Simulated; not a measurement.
# K2NaAlF6, r2SCAN: a self-consistent calculation at fixed positions

Program: an electronic-structure code (development build), plane waves with its own PAW datasets. The cell is strained, with displaced atoms. It was generated, and needn't be a real material.

## Input

Lengths are in Å, energies in eV and positions fractional. Keys for the starting density, mixing and convergence are left out.

```yaml
crystal:
  lattice:
    - [0.019299, 4.051099, 3.861958]
    - [4.226169, -0.098005, 3.979263]
    - [4.252826, 4.19506, -0.124662]
  atoms:
    - { symbol: K, position: [0.245633, 0.238828, 0.267388] }
    - { symbol: K, position: [0.76376, 0.740482, 0.739021] }
    - { symbol: Na, position: [0.518093, 0.510892, 0.474563] }
    - { symbol: Al, position: [0.004983, 0.995829, 0.012687] }
    - { symbol: F, position: [0.787779, 0.230746, 0.207749] }
    - { symbol: F, position: [0.243029, 0.764305, 0.227641] }
    - { symbol: F, position: [0.247761, 0.760603, 0.775966] }
    - { symbol: F, position: [0.793667, 0.236095, 0.746112] }
    - { symbol: F, position: [0.240524, 0.218925, 0.743524] }
    - { symbol: F, position: [0.806315, 0.76707, 0.211101] }
kpoints:
  mp_grid: { grid: [4, 4, 4], shift: [0.0, 0.5, 0.0] }
magnetization:
  spin_polarized: false
scf:
  occupations: { method: fermi_dirac }
  lower_state_search: "off"
hamiltonian:
  pseudopotentials: { kind: paw }
  xc: r2scan
basis:
  ecutwfc: 500
```

## Result

- Free energy: -9989.1326 eV per cell, -998.9133 eV per atom (its zero depends on the PAW datasets)
- Energy extrapolated to zero smearing: -9989.1326 eV per cell
- Valence electrons: 72
- k-points at the start of the run: 32
- Spin: not polarised

Electrons near each atom are the smooth valence density's integral over a sphere (radii in Å: K 1.40, Na 1.40, Al 1.40, F 0.96). The spheres may overlap, only waves up to 11 Å⁻¹ are summed, and the values aren't ionic charges.

| Atom | Electrons |
|---|---|
| K 1 | 7.82 |
| K 2 | 7.81 |
| Na 3 | 8.49 |
| Al 4 | 3.98 |
| F 5 | 6.78 |
| F 6 | 6.77 |
| F 7 | 6.75 |
| F 8 | 6.75 |
| F 9 | 6.78 |
| F 10 | 6.82 |

Long-wave Fourier components of the smooth valence density, as the integral over the cell of the density times exp(-iG·r), in electrons:

| h k l | d, Å | Re | Im |
|---|---|---|---|
| 0 0 1 | 4.877 | -2.72 | -0.80 |
| 0 1 0 | 4.837 | -2.01 | 0.67 |
| 1 1 1 | 4.678 | 1.22 | 0.11 |
| 1 0 0 | 4.651 | 0.64 | -0.05 |
| 0 1 1 | 4.230 | 8.67 | 2.48 |
| 1 0 1 | 4.166 | 8.43 | 0.44 |
| 1 1 0 | 3.978 | 8.88 | -3.06 |
| 1 1 2 | 2.984 | 6.59 | 2.07 |
| 0 1 -1 | 2.966 | 6.12 | 1.11 |
| 1 -1 0 | 2.952 | 6.39 | -0.64 |
| 1 0 -1 | 2.900 | 6.86 | 0.67 |
| 1 2 1 | 2.896 | 7.02 | -0.98 |
| 2 1 1 | 2.795 | 7.05 | -0.03 |
| 1 0 2 | 2.556 | -4.67 | -1.56 |

This state isn't known to be the ground state.
